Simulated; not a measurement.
# Zn2Th4, r2SCAN: a self-consistent calculation at fixed positions

Program: an electronic-structure code (development build), plane waves with its own PAW datasets. The cell is strained, with displaced atoms. It was generated, and needn't be a real material.

## Input

Lengths are in Å, energies in eV and positions fractional. Keys for the starting density, mixing and convergence are left out.

```yaml
crystal:
  lattice:
    - [0.014816, 0.027516, 5.645853]
    - [3.671719, -3.730734, 2.814381]
    - [3.744087, 3.817917, -2.794443]
  atoms:
    - { symbol: Zn, position: [0.259047, 0.993563, 0.994581] }
    - { symbol: Zn, position: [0.760749, 0.957233, 0.001328] }
    - { symbol: Th, position: [0.629785, 0.541105, 0.837949] }
    - { symbol: Th, position: [0.155042, 0.219312, 0.471987] }
    - { symbol: Th, position: [0.387686, 0.486997, 0.229608] }
    - { symbol: Th, position: [0.817912, 0.834133, 0.492113] }
kpoints:
  mp_grid: { grid: [4, 4, 4], shift: [0.0, 0.5, 0.5] }
magnetization:
  spin_polarized: false
scf:
  occupations: { method: methfessel_paxton, width: 0.0648 }
  lower_state_search: "off"
hamiltonian:
  pseudopotentials: { kind: paw }
  xc: r2scan
basis:
  ecutwfc: 500
```

## Result

- Free energy: -59629.6434 eV per cell, -9938.2739 eV per atom (its zero depends on the PAW datasets)
- Energy extrapolated to zero smearing: -59629.6432 eV per cell
- Valence electrons: 72
- k-points at the start of the run: 32
- Spin: not polarised

Electrons near each atom are the smooth valence density's integral over a sphere (radii in Å: Zn 1.40, Th 1.40). The spheres may overlap, only waves up to 11 Å⁻¹ are summed, and the values aren't ionic charges.

| Atom | Electrons |
|---|---|
| Zn 1 | 11.47 |
| Zn 2 | 11.48 |
| Th 3 | 8.63 |
| Th 4 | 8.62 |
| Th 5 | 8.64 |
| Th 6 | 8.64 |

Long-wave Fourier components of the smooth valence density, as the integral over the cell of the density times exp(-iG·r), in electrons:

| h k l | d, Å | Re | Im |
|---|---|---|---|
| 0 0 1 | 5.361 | 10.3 | -2.74 |
| 0 1 0 | 5.238 | 10.5 | 3.73 |
| 1 0 0 | 4.548 | -3.26 | 1.17 |
| 1 1 -1 | 4.506 | -0.89 | -2.68 |
| 1 1 0 | 4.503 | -2.92 | -0.67 |
| 1 0 -1 | 4.481 | -0.74 | 1.09 |
| 0 1 -1 | 3.787 | 13.7 | 3.34 |
| 0 1 1 | 3.707 | 8.93 | 5.06 |
| 1 0 1 | 2.930 | -9.37 | 0.90 |
| 1 1 -2 | 2.901 | -13.8 | -0.45 |
| 1 1 1 | 2.899 | 8.88 | -2.31 |
| 1 -1 0 | 2.883 | 14.1 | 1.46 |
| 1 0 -2 | 2.877 | 8.17 | 2.14 |
| 1 2 -1 | 2.868 | 6.52 | -3.20 |

This state isn't known to be the ground state.
